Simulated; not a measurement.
# CuO6TeSr2, PBE: a self-consistent calculation at fixed positions

Program: an electronic-structure code (development build), plane waves with its own PAW datasets. The cell is a known structure type with other elements put in, then strained and with its atoms displaced. It was generated, and needn't be a real material.

## Input

Lengths are in Å, energies in eV and positions fractional. Keys for the starting density, mixing and convergence are left out.

```yaml
crystal:
  lattice:
    - [0.078874, 5.4408, 0.126752]
    - [5.410983, 0.078874, -0.096375]
    - [2.819427, 2.661858, -4.204986]
  atoms:
    - { symbol: Cu, position: [0.028328, 0.980219, 0.005254] }
    - { symbol: O, position: [0.251685, 0.291335, 0.979206] }
    - { symbol: O, position: [0.271713, 0.755077, 0.007206] }
    - { symbol: O, position: [0.73667, 0.699918, 0.056373] }
    - { symbol: O, position: [0.740009, 0.213209, 0.044831] }
    - { symbol: Te, position: [0.475689, 0.479433, 0.010562] }
    - { symbol: O, position: [0.289322, 0.276683, 0.443492] }
    - { symbol: O, position: [0.734419, 0.757914, 0.570065] }
    - { symbol: Sr, position: [0.766452, 0.293033, 0.44489] }
    - { symbol: Sr, position: [0.262497, 0.741895, 0.51365] }
kpoints:
  mp_grid: { grid: [4, 4, 4], shift: [0.0, 0.5, 0.0] }
magnetization:
  spin_polarized: false
scf:
  occupations: { method: fermi_dirac, width: 0.0119 }
  lower_state_search: "off"
hamiltonian:
  pseudopotentials: { kind: paw }
  xc: pbe
basis:
  ecutwfc: 420
```

## Result

- Free energy: -24098.5937 eV per cell, -2409.8594 eV per atom (its zero depends on the PAW datasets)
- Energy extrapolated to zero smearing: -24098.5922 eV per cell
- Valence electrons: 91
- k-points at the start of the run: 32
- Spin: not polarised

Electrons near each atom are the smooth valence density's integral over a sphere (radii in Å: Cu 1.40, O 0.95, Te 1.40, Sr 1.40). The spheres may overlap, only waves up to 11 Å⁻¹ are summed, and the values aren't ionic charges.

| Atom | Electrons |
|---|---|
| Cu 1 | 19.15 |
| O 2 | 5.92 |
| O 3 | 5.90 |
| O 4 | 5.71 |
| O 5 | 5.70 |
| Te 6 | 16.00 |
| O 7 | 5.81 |
| O 8 | 5.74 |
| Sr 9 | 8.16 |
| Sr 10 | 8.04 |

Long-wave Fourier components of the smooth valence density, as its integral over the cell times exp(-iG·r), in electrons:

| h k l | d, Å | Re | Im |
|---|---|---|---|
| 1 0 0 | 4.669 | 1.14 | -4.47 |
| 0 1 1 | 4.628 | -0.16 | 1.41 |
| 0 1 0 | 4.477 | 0.21 | 0.93 |
| 1 0 1 | 4.472 | 6.94 | -4.20 |
| 0 0 1 | 4.215 | 26.0 | -5.40 |
| 1 1 1 | 3.892 | 24.4 | -0.98 |
| 1 -1 0 | 3.776 | 24.1 | -2.83 |
| 1 -1 -1 | 2.898 | 23.6 | -3.78 |
| 1 1 0 | 2.870 | 22.8 | 1.53 |
| 1 1 2 | 2.849 | 23.8 | 1.20 |
| 1 -1 1 | 2.734 | 20.4 | -1.99 |
| 2 0 1 | 2.717 | 20.7 | -2.97 |
| 0 2 1 | 2.703 | 21.3 | 1.98 |
| 1 0 -1 | 2.546 | 4.17 | -4.07 |

This state isn't known to be the ground state.
